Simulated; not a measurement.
# CoS4Mo2, r2SCAN: a self-consistent calculation at fixed positions

Program: an electronic-structure code (development build), plane waves with its own PAW datasets. The cell matches entry 2106827 of the Crystallography Open Database, at 0.971 times its volume per atom.

## Input

Lengths are in Å, energies in eV and positions fractional. Keys for the starting density, mixing and convergence are left out.

```yaml
crystal:
  lattice:
    - [0.0, 3.244946, 0.0]
    - [3.65854, -1.622473, 5.111626]
    - [2.822934, 0.0, -5.111626]
  atoms:
    - { symbol: Co, position: [0.0, 0.0, 0.0] }
    - { symbol: S, position: [0.3622, 0.7244, 0.0228] }
    - { symbol: S, position: [0.6378, 0.2756, 0.9772] }
    - { symbol: S, position: [0.1045, 0.209, 0.4411] }
    - { symbol: S, position: [0.8955, 0.791, 0.5589] }
    - { symbol: Mo, position: [0.2569, 0.5138, 0.3095] }
    - { symbol: Mo, position: [0.7431, 0.4862, 0.6905] }
kpoints:
  mp_grid: { grid: [6, 3, 4], shift: [0.5, 0.5, 0.5] }
magnetization:
  spin_polarized: false
scf:
  occupations: { method: fermi_dirac, width: 0.0322 }
  lower_state_search: "off"
hamiltonian:
  pseudopotentials: { kind: paw }
  xc: r2scan
basis:
  ecutwfc: 500
```

## Result

- Free energy: -18694.7357 eV per cell, -2670.6765 eV per atom (its zero depends on the PAW datasets)
- Energy extrapolated to zero smearing: -18694.7289 eV per cell
- Valence electrons: 69
- k-points at the start of the run: 36
- Spin: not polarised

Electrons near each atom are the smooth valence density's integral over a sphere (radii in Å: Co 1.39, S 1.32, Mo 1.40). The spheres may overlap, only waves up to 11 Å⁻¹ are summed, and the values aren't ionic charges.

| Atom | Electrons |
|---|---|
| Co 1 | 16.81 |
| S 2 | 5.56 |
| S 3 | 5.56 |
| S 4 | 5.67 |
| S 5 | 5.67 |
| Mo 6 | 12.97 |
| Mo 7 | 12.97 |

Long-wave Fourier components of the smooth valence density, as its integral over the cell times exp(-iG·r), in electrons:

| h k l | d, Å | Re | Im |
|---|---|---|---|
| 0 1 0 | 5.674 | -6.75 | 0.00 |
| 0 0 1 | 5.271 | 7.42 | 0.00 |
| 0 1 -1 | 5.112 | 19.8 | 0.00 |
| 0 1 1 | 3.230 | 16.9 | 0.00 |
| 0 2 -1 | 3.121 | 10.1 | 0.00 |
| 1 0 0 | 3.120 | 12.9 | 0.00 |
| 1 -1 0 | 3.120 | 12.9 | 0.00 |
| 0 1 -2 | 2.918 | 19.6 | 0.00 |
| 0 2 0 | 2.837 | 17.9 | 0.00 |
| 1 0 -1 | 2.836 | 21.0 | 0.00 |
| 1 -1 1 | 2.836 | 21.0 | 0.00 |
| 0 0 2 | 2.635 | 8.99 | 0.00 |
| 0 2 -2 | 2.556 | -5.80 | 0.00 |
| 1 0 1 | 2.555 | -6.55 | 0.00 |

This state isn't known to be the ground state.
